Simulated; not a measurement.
# MoSe2, PBE: a self-consistent calculation at fixed positions

Program: an electronic-structure code (development build), plane waves with its own PAW datasets. The cell is a known structure type with other elements put in, then strained and with its atoms displaced. It was generated, and needn't be a real material.

## Input

Lengths are in Å, energies in eV and positions fractional. Keys for the starting density, mixing and convergence are left out.

```yaml
crystal:
  lattice:
    - [3.18081, 0.011687, -0.058298]
    - [-1.580284, 2.847381, -0.044256]
    - [-0.120524, -2.067569, 6.483898]
  atoms:
    - { symbol: Mo, position: [0.962936, 0.054958, 0.975651] }
    - { symbol: Se, position: [0.157269, 0.52728, 0.777607] }
    - { symbol: Se, position: [0.45887, 0.899291, 0.251445] }
kpoints:
  mp_grid: { grid: [7, 7, 3], shift: [0.0, 0.5, 0.0] }
magnetization:
  spin_polarized: false
scf:
  occupations: { method: fermi_dirac }
  lower_state_search: "off"
hamiltonian:
  pseudopotentials: { kind: paw }
  xc: pbe
basis:
  ecutwfc: 420
```

## Result

- Free energy: -15894.1195 eV per cell, -5298.0398 eV per atom (its zero depends on the PAW datasets)
- Energy extrapolated to zero smearing: -15894.1065 eV per cell
- Valence electrons: 46
- k-points at the start of the run: 74
- Spin: not polarised

Electrons near each atom are the smooth valence density's integral over a sphere (radii in Å: Mo 1.40, Se 1.40). The spheres may overlap, only waves up to 11 Å⁻¹ are summed, and the values aren't ionic charges.

| Atom | Electrons |
|---|---|
| Mo 1 | 13.38 |
| Se 2 | 15.86 |
| Se 3 | 15.11 |

Long-wave Fourier components of the smooth valence density, as its integral over the cell times exp(-iG·r), in electrons:

| h k l | d, Å | Re | Im |
|---|---|---|---|
| 0 0 1 | 6.426 | 14.3 | 1.64 |
| 0 0 2 | 3.213 | -14.1 | 6.54 |
| 0 1 -1 | 2.841 | 0.16 | 15.4 |
| 1 -1 0 | 2.744 | -10.7 | 15.1 |
| 1 0 0 | 2.733 | 2.60 | -9.55 |
| 1 0 -1 | 2.715 | 2.20 | -16.3 |
| 0 1 0 | 2.696 | 4.61 | 5.39 |
| 1 -1 1 | 2.658 | 0.35 | 8.30 |
| 0 1 -2 | 2.510 | 6.78 | -7.94 |
| 1 -1 -1 | 2.408 | 7.63 | 1.20 |
| 1 0 1 | 2.354 | 11.4 | 14.6 |
| 1 0 -2 | 2.320 | 6.93 | 7.37 |
| 1 -1 2 | 2.243 | 14.8 | -7.22 |
| 0 1 1 | 2.238 | 7.26 | -16.2 |

This state isn't known to be the ground state.
